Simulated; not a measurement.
# BiSbF6Cs2, PBE: a self-consistent calculation at fixed positions

Program: an electronic-structure code (development build), plane waves with its own PAW datasets. The cell is a known structure type with other elements put in, then strained and with its atoms displaced. It was generated, and needn't be a real material.

## Input

Lengths are in Å, energies in eV and positions fractional. Keys for the starting density, mixing and convergence are left out.

```yaml
crystal:
  lattice:
    - [-0.121469, 5.006312, 4.912554]
    - [4.667374, 0.129841, 4.661244]
    - [4.872372, 4.960001, -0.075158]
  atoms:
    - { symbol: Bi, position: [0.996886, 0.982094, 0.039483] }
    - { symbol: Sb, position: [0.496456, 0.475909, 0.514422] }
    - { symbol: F, position: [0.756902, 0.28531, 0.209644] }
    - { symbol: F, position: [0.248496, 0.719615, 0.23589] }
    - { symbol: F, position: [0.231973, 0.779259, 0.74929] }
    - { symbol: F, position: [0.768389, 0.228177, 0.780547] }
    - { symbol: F, position: [0.222139, 0.281123, 0.753909] }
    - { symbol: F, position: [0.787411, 0.78002, 0.228517] }
    - { symbol: Cs, position: [0.213753, 0.33498, 0.246226] }
    - { symbol: Cs, position: [0.761819, 0.760998, 0.746799] }
kpoints:
  mp_grid: { grid: [3, 4, 3], shift: [0.5, 0.0, 0.5] }
magnetization:
  spin_polarized: false
scf:
  occupations: { method: fermi_dirac }
  lower_state_search: "off"
hamiltonian:
  pseudopotentials: { kind: paw }
  xc: pbe
basis:
  ecutwfc: 420
```

## Result

- Free energy: -35076.1096 eV per cell, -3507.6110 eV per atom (its zero depends on the PAW datasets)
- Energy extrapolated to zero smearing: -35076.0089 eV per cell
- Valence electrons: 90
- k-points at the start of the run: 19
- Spin: not polarised

Electrons near each atom are the smooth valence density's integral over a sphere (radii in Å: Bi 1.40, Sb 1.40, F 0.96, Cs 1.40). The spheres may overlap, only waves up to 11 Å⁻¹ are summed, and the values aren't ionic charges.

| Atom | Electrons |
|---|---|
| Bi 1 | 12.76 |
| Sb 2 | 12.77 |
| F 3 | 6.66 |
| F 4 | 6.69 |
| F 5 | 6.63 |
| F 6 | 6.64 |
| F 7 | 6.65 |
| F 8 | 6.73 |
| Cs 9 | 6.71 |
| Cs 10 | 6.69 |

Long-wave Fourier components of the smooth valence density, as its integral over the cell times exp(-iG·r), in electrons:

| h k l | d, Å | Re | Im |
|---|---|---|---|
| 1 0 0 | 5.769 | 5.94 | -0.02 |
| 0 0 1 | 5.697 | 3.70 | -1.49 |
| 1 1 1 | 5.575 | 5.33 | -2.64 |
| 0 1 0 | 5.381 | -3.75 | 0.23 |
| 1 0 1 | 4.915 | 24.4 | -0.64 |
| 0 1 1 | 4.822 | 24.7 | 2.88 |
| 1 1 0 | 4.814 | 24.8 | 7.94 |
| 1 0 -1 | 3.529 | 15.6 | 5.91 |
| 2 1 1 | 3.505 | 16.2 | 1.18 |
| 1 1 2 | 3.475 | 14.9 | -7.09 |
| 1 -1 0 | 3.410 | 13.2 | 2.13 |
| 0 1 -1 | 3.377 | 12.5 | -0.39 |
| 1 2 1 | 3.296 | 12.5 | 8.09 |
| 2 1 0 | 2.990 | -2.08 | 0.46 |

This state isn't known to be the ground state.
